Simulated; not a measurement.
# InSb, r2SCAN0: a self-consistent calculation at fixed positions

Program: an electronic-structure code (development build), plane waves with its own PAW datasets. The cell is strained, with displaced atoms. It was generated, and needn't be a real material.

## Input

Lengths are in Å, energies in eV and positions fractional. Keys for the starting density, mixing and convergence are left out.

```yaml
crystal:
  lattice:
    - [5.627772, 0.008635, 0.00717]
    - [0.004487, 2.920023, 0.013446]
    - [0.003913, 0.014123, 3.079983]
  atoms:
    - { symbol: In, position: [0.006261, 0.993444, 0.009435] }
    - { symbol: Sb, position: [0.519, 0.962978, 0.316291] }
kpoints:
  mp_grid: { grid: [2, 4, 4], shift: [0, 0, 0] }
magnetization:
  spin_polarized: false
scf:
  occupations: { method: methfessel_paxton, width: 0.0132 }
hamiltonian:
  pseudopotentials: { kind: paw }
  xc: r2scan0
basis:
  ecutwfc: 500
```

## Result

The hybrid ran on the mesh above. Its free energy and density were then corrected to a 3×6×6 mesh, by adding the change that an r2SCAN run showed between the two meshes.

- Free energy: -12110.4330 eV per cell, -6055.2165 eV per atom (its zero depends on the PAW datasets)
- Valence electrons: 28
- k-points at the start of the run: 20
- Spin: not polarised

Electrons near each atom are the smooth valence density's integral over a sphere (radii in Å: In 1.40, Sb 1.40). The spheres may overlap, only waves up to 11 Å⁻¹ are summed, and the values aren't ionic charges.

| Atom | Electrons |
|---|---|
| In 1 | 11.49 |
| Sb 2 | 13.12 |

Long-wave Fourier components of the smooth valence density, as its integral over the cell times exp(-iG·r), in electrons:

| h k l | d, Å | Re | Im |
|---|---|---|---|
| 1 0 0 | 5.628 | -1.61 | 1.06 |
| 0 0 1 | 3.080 | 4.05 | -8.78 |
| 0 1 0 | 2.920 | 15.7 | 2.30 |
| 2 0 0 | 2.814 | 15.2 | -2.54 |
| 1 0 1 | 2.705 | 11.0 | 6.30 |
| 1 0 -1 | 2.699 | 9.20 | -7.59 |
| 1 1 0 | 2.595 | -1.20 | -0.86 |
| 1 -1 0 | 2.589 | -0.79 | 2.15 |
| 0 1 1 | 2.129 | 4.03 | -6.29 |
| 0 1 -1 | 2.109 | 1.33 | 5.49 |
| 2 0 1 | 2.080 | 1.26 | -5.49 |
| 2 0 -1 | 2.075 | 3.92 | 5.86 |
| 2 1 0 | 2.029 | 10.7 | -0.22 |
| 2 -1 0 | 2.023 | 10.0 | -3.25 |

This state isn't known to be the ground state.
